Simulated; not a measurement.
# MoO6FeSr2, PBE: a self-consistent calculation at fixed positions

Program: an electronic-structure code (development build), plane waves with its own PAW datasets. The cell is a known structure type with other elements put in, then strained and with its atoms displaced. It was generated, and needn't be a real material.

## Input

Lengths are in Å, energies in eV and positions fractional. Keys for the starting density, mixing and convergence are left out.

```yaml
crystal:
  lattice:
    - [-0.129447, 3.840889, 3.926953]
    - [3.877914, 0.060844, 3.736663]
    - [4.059923, 3.832608, -0.121165]
  atoms:
    - { symbol: Mo, position: [0.993421, 0.006324, 0.993384] }
    - { symbol: O, position: [0.746168, 0.252937, 0.245642] }
    - { symbol: O, position: [0.242992, 0.749039, 0.236376] }
    - { symbol: O, position: [0.254472, 0.752005, 0.759998] }
    - { symbol: O, position: [0.729774, 0.259179, 0.756673] }
    - { symbol: O, position: [0.252786, 0.216789, 0.781336] }
    - { symbol: O, position: [0.755727, 0.745139, 0.255753] }
    - { symbol: Fe, position: [0.495463, 0.499897, 0.479614] }
    - { symbol: Sr, position: [0.263076, 0.246907, 0.243526] }
    - { symbol: Sr, position: [0.759654, 0.745951, 0.738646] }
kpoints:
  mp_grid: { grid: [4, 4, 4], shift: [0.5, 0.5, 0.5] }
magnetization:
  spin_polarized: false
scf:
  occupations: { method: fermi_dirac }
  lower_state_search: "off"
hamiltonian:
  pseudopotentials: { kind: paw }
  xc: pbe
basis:
  ecutwfc: 420
```

## Result

- Free energy: -19936.4846 eV per cell, -1993.6485 eV per atom (its zero depends on the PAW datasets)
- Energy extrapolated to zero smearing: -19936.4625 eV per cell
- Valence electrons: 86
- k-points at the start of the run: 32
- Spin: not polarised

Electrons near each atom are the smooth valence density's integral over a sphere (radii in Å: Mo 1.40, O 0.95, Fe 1.40, Sr 1.40). The spheres may overlap, only waves up to 11 Å⁻¹ are summed, and the values aren't ionic charges.

| Atom | Electrons |
|---|---|
| Mo 1 | 13.86 |
| O 2 | 5.71 |
| O 3 | 5.79 |
| O 4 | 5.69 |
| O 5 | 5.74 |
| O 6 | 5.76 |
| O 7 | 5.73 |
| Fe 8 | 16.40 |
| Sr 9 | 8.07 |
| Sr 10 | 8.05 |

Long-wave Fourier components of the smooth valence density, as the integral over the cell of the density times exp(-iG·r), in electrons:

| h k l | d, Å | Re | Im |
|---|---|---|---|
| 1 0 0 | 4.632 | -3.96 | 0.02 |
| 0 0 1 | 4.616 | -1.25 | -1.43 |
| 1 1 1 | 4.441 | -1.20 | -1.61 |
| 0 1 0 | 4.348 | -2.77 | -0.26 |
| 0 1 1 | 4.024 | 20.3 | 1.04 |
| 1 1 0 | 3.883 | 20.4 | 0.48 |
| 1 0 1 | 3.806 | 19.9 | 0.20 |
| 1 0 -1 | 2.911 | 18.4 | -2.65 |
| 1 1 2 | 2.785 | 17.3 | 2.59 |
| 1 -1 0 | 2.745 | 17.3 | -2.21 |
| 2 1 1 | 2.744 | 17.3 | 0.74 |
| 0 1 -1 | 2.693 | 17.3 | -3.70 |
| 1 2 1 | 2.690 | 16.9 | 2.04 |
| 0 1 2 | 2.466 | -2.39 | -2.29 |

This state isn't known to be the ground state. Spin polarisation was switched off, and a magnetic state may lie much lower.
